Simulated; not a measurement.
# GaMn3C, PBE: a self-consistent calculation at fixed positions

Program: an electronic-structure code (development build), plane waves with its own PAW datasets. The cell is strained, with displaced atoms. It was generated, and needn't be a real material.

## Input

Lengths are in Å, energies in eV and positions fractional. Keys for the starting density, mixing and convergence are left out.

```yaml
crystal:
  lattice:
    - [4.030652, -0.023705, -0.015839]
    - [-0.023705, 4.051039, 0.000174]
    - [-0.015839, 0.000174, 3.982246]
  atoms:
    - { symbol: Ga, position: [0.991447, 0.989998, 0.002059] }
    - { symbol: Mn, position: [0.002543, 0.494932, 0.515511] }
    - { symbol: Mn, position: [0.500699, 0.006195, 0.502845] }
    - { symbol: Mn, position: [0.480564, 0.494174, 0.016221] }
    - { symbol: C, position: [0.50407, 0.49017, 0.512184] }
kpoints:
  mp_grid: { grid: [5, 5, 5], shift: [0.0, 0.0, 0.5] }
magnetization:
  spin_polarized: false
scf:
  occupations: { method: fermi_dirac }
  lower_state_search: "off"
hamiltonian:
  pseudopotentials: { kind: paw }
  xc: pbe
basis:
  ecutwfc: 420
```

## Result

- Free energy: -15729.5042 eV per cell, -3145.9008 eV per atom (its zero depends on the PAW datasets)
- Energy extrapolated to zero smearing: -15729.3365 eV per cell
- Valence electrons: 62
- k-points at the start of the run: 63
- Spin: not polarised

Electrons near each atom are the smooth valence density's integral over a sphere (radii in Å: Ga 1.40, Mn 1.40, C 1.06). The spheres may overlap, only waves up to 11 Å⁻¹ are summed, and the values aren't ionic charges.

| Atom | Electrons |
|---|---|
| Ga 1 | 11.90 |
| Mn 2 | 14.68 |
| Mn 3 | 14.65 |
| Mn 4 | 14.73 |
| C 5 | 4.05 |

Long-wave Fourier components of the smooth valence density, as its integral over the cell times exp(-iG·r), in electrons:

| h k l | d, Å | Re | Im |
|---|---|---|---|
| 0 1 0 | 4.051 | -4.65 | -0.84 |
| 1 0 0 | 4.030 | -4.56 | -0.98 |
| 0 0 1 | 3.982 | -4.59 | 0.25 |
| 1 -1 0 | 2.874 | 0.93 | 0.72 |
| 1 0 -1 | 2.844 | 1.21 | -2.24 |
| 1 1 0 | 2.841 | 0.77 | 3.00 |
| 0 1 1 | 2.840 | 0.95 | 0.99 |
| 0 1 -1 | 2.840 | 0.92 | 1.10 |
| 1 0 1 | 2.822 | 0.99 | 0.85 |
| 1 -1 -1 | 2.337 | 31.8 | 2.55 |
| 1 -1 1 | 2.324 | 31.7 | -1.13 |
| 1 1 -1 | 2.319 | 31.3 | 3.76 |
| 1 1 1 | 2.306 | 31.5 | 0.12 |
| 0 2 0 | 2.025 | 30.8 | 1.47 |

This state isn't known to be the ground state.
